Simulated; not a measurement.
# PdTi2, r2SCANh: a self-consistent calculation at fixed positions

Program: an electronic-structure code (development build), plane waves with its own PAW datasets. The cell matches entry 1522585 of the Crystallography Open Database, at 0.990 times its volume per atom.

## Input

Lengths are in Å, energies in eV and positions fractional. Keys for the starting density, mixing and convergence are left out.

```yaml
crystal:
  lattice:
    - [-1.53963475, 1.53963475, 5.00954296]
    - [1.53963475, -1.53963475, 5.00954296]
    - [1.53963475, 1.53963475, -5.00954296]
  atoms:
    - { symbol: Pd, position: [0.0, 0.0, 0.0], spin: 1.0 }
    - { symbol: Ti, position: [0.34, 0.34, 0.0], spin: 1.0 }
    - { symbol: Ti, position: [0.66, 0.66, 0.0], spin: 1.0 }
kpoints:
  mp_grid: { grid: [4, 4, 5], shift: [0, 0, 0] }
magnetization:
  spin_polarized: true
scf:
  occupations: { method: fermi_dirac }
hamiltonian:
  pseudopotentials: { kind: paw }
  xc: r2scanh
basis:
  ecutwfc: 500
```

## Result

The hybrid ran on the mesh above. Its free energy and density were then corrected to a 6×6×8 mesh, by adding the change that an r2SCAN run showed between the two meshes.

- Free energy: -11994.1235 eV per cell, -3998.0412 eV per atom (its zero depends on the PAW datasets)
- Valence electrons: 42
- k-points at the start of the run: 27
- Spin: collinear, with every site's spin moment under 0.01 μB

Electrons near each atom are the smooth valence density's integral over a sphere (radii in Å: Pd 1.40, Ti 1.40). The spheres may overlap, only waves up to 11 Å⁻¹ are summed, and the values aren't ionic charges.

| Atom | Electrons |
|---|---|
| Pd 1 | 17.57 |
| Ti 2 | 10.92 |
| Ti 3 | 10.92 |

Long-wave Fourier components of the smooth valence density, as its integral over the cell times exp(-iG·r), in electrons:

| h k l | d, Å | Re | Im |
|---|---|---|---|
| 1 1 -1 | 5.010 | 6.85 | 0.00 |
| 0 1 0 | 2.943 | 3.90 | 0.00 |
| 0 1 -1 | 2.943 | 3.89 | 0.00 |
| 1 0 0 | 2.943 | 3.90 | 0.00 |
| 1 0 -1 | 2.943 | 3.89 | 0.00 |
| 2 2 -2 | 2.505 | 2.10 | 0.00 |
| 1 2 -2 | 2.264 | 19.7 | 0.00 |
| 1 2 -1 | 2.264 | 19.7 | 0.00 |
| 2 1 -2 | 2.264 | 19.7 | 0.00 |
| 2 1 -1 | 2.264 | 19.7 | 0.00 |
| 0 0 1 | 2.177 | 18.8 | 0.00 |
| 1 -1 0 | 2.177 | 18.8 | 0.00 |
| 0 2 -1 | 1.997 | 3.32 | 0.00 |
| 1 1 0 | 1.997 | 3.32 | 0.00 |

This state isn't known to be the ground state.
